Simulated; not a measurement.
# Ge2Zr2S2, r2SCAN: a self-consistent calculation at fixed positions

Program: an electronic-structure code (development build), plane waves with its own PAW datasets. The cell is a known structure type with other elements put in, at an estimated volume. It was generated, and needn't be a real material.

## Input

Lengths are in Å, energies in eV and positions fractional. Keys for the starting density, mixing and convergence are left out.

```yaml
crystal:
  lattice:
    - [3.584447, 0.0, 0.0]
    - [0.0, 3.584447, 0.0]
    - [0.0, 0.0, 8.004294]
  atoms:
    - { symbol: Ge, position: [0.0, 0.0, 0.0] }
    - { symbol: Ge, position: [0.5, 0.5, 0.0] }
    - { symbol: Zr, position: [0.0, 0.5, 0.268] }
    - { symbol: Zr, position: [0.5, 0.0, 0.732] }
    - { symbol: S, position: [0.0, 0.5, 0.618] }
    - { symbol: S, position: [0.5, 0.0, 0.382] }
kpoints:
  mp_grid: { grid: [5, 5, 3], shift: [0.5, 0.5, 0.5] }
magnetization:
  spin_polarized: false
scf:
  occupations: { method: fermi_dirac }
  lower_state_search: "off"
hamiltonian:
  pseudopotentials: { kind: paw }
  xc: r2scan
basis:
  ecutwfc: 500
```

## Result

- Free energy: -18815.2073 eV per cell, -3135.8679 eV per atom (its zero depends on the PAW datasets)
- Energy extrapolated to zero smearing: -18815.1769 eV per cell
- Valence electrons: 64
- k-points at the start of the run: 12
- Spin: not polarised

Electrons near each atom are the smooth valence density's integral over a sphere (radii in Å: Ge 1.40, Zr 1.40, S 1.32). The spheres may overlap, only waves up to 11 Å⁻¹ are summed, and the values aren't ionic charges.

| Atom | Electrons |
|---|---|
| Ge 1 | 13.43 |
| Ge 2 | 13.43 |
| Zr 3 | 10.01 |
| Zr 4 | 10.01 |
| S 5 | 5.48 |
| S 6 | 5.48 |

Long-wave Fourier components of the smooth valence density, as its integral over the cell times exp(-iG·r), in electrons:

| h k l | d, Å | Re | Im |
|---|---|---|---|
| 0 0 1 | 8.004 | 16.0 | 0.00 |
| 0 0 2 | 4.002 | 7.83 | 0.00 |
| 0 1 1 | 3.271 | 0.00 | 8.77 |
| 0 1 -1 | 3.271 | 0.00 | -8.77 |
| 1 0 1 | 3.271 | 0.00 | -8.77 |
| 1 0 -1 | 3.271 | 0.00 | 8.77 |
| 0 1 2 | 2.670 | 0.00 | 2.04 |
| 0 1 -2 | 2.670 | 0.00 | -2.04 |
| 1 0 2 | 2.670 | 0.00 | -2.04 |
| 1 0 -2 | 2.670 | 0.00 | 2.04 |
| 0 0 3 | 2.668 | 23.7 | 0.00 |
| 1 1 0 | 2.535 | 4.33 | 0.00 |
| 1 -1 0 | 2.535 | 4.33 | 0.00 |
| 1 1 1 | 2.416 | 20.3 | 0.00 |

This state isn't known to be the ground state.
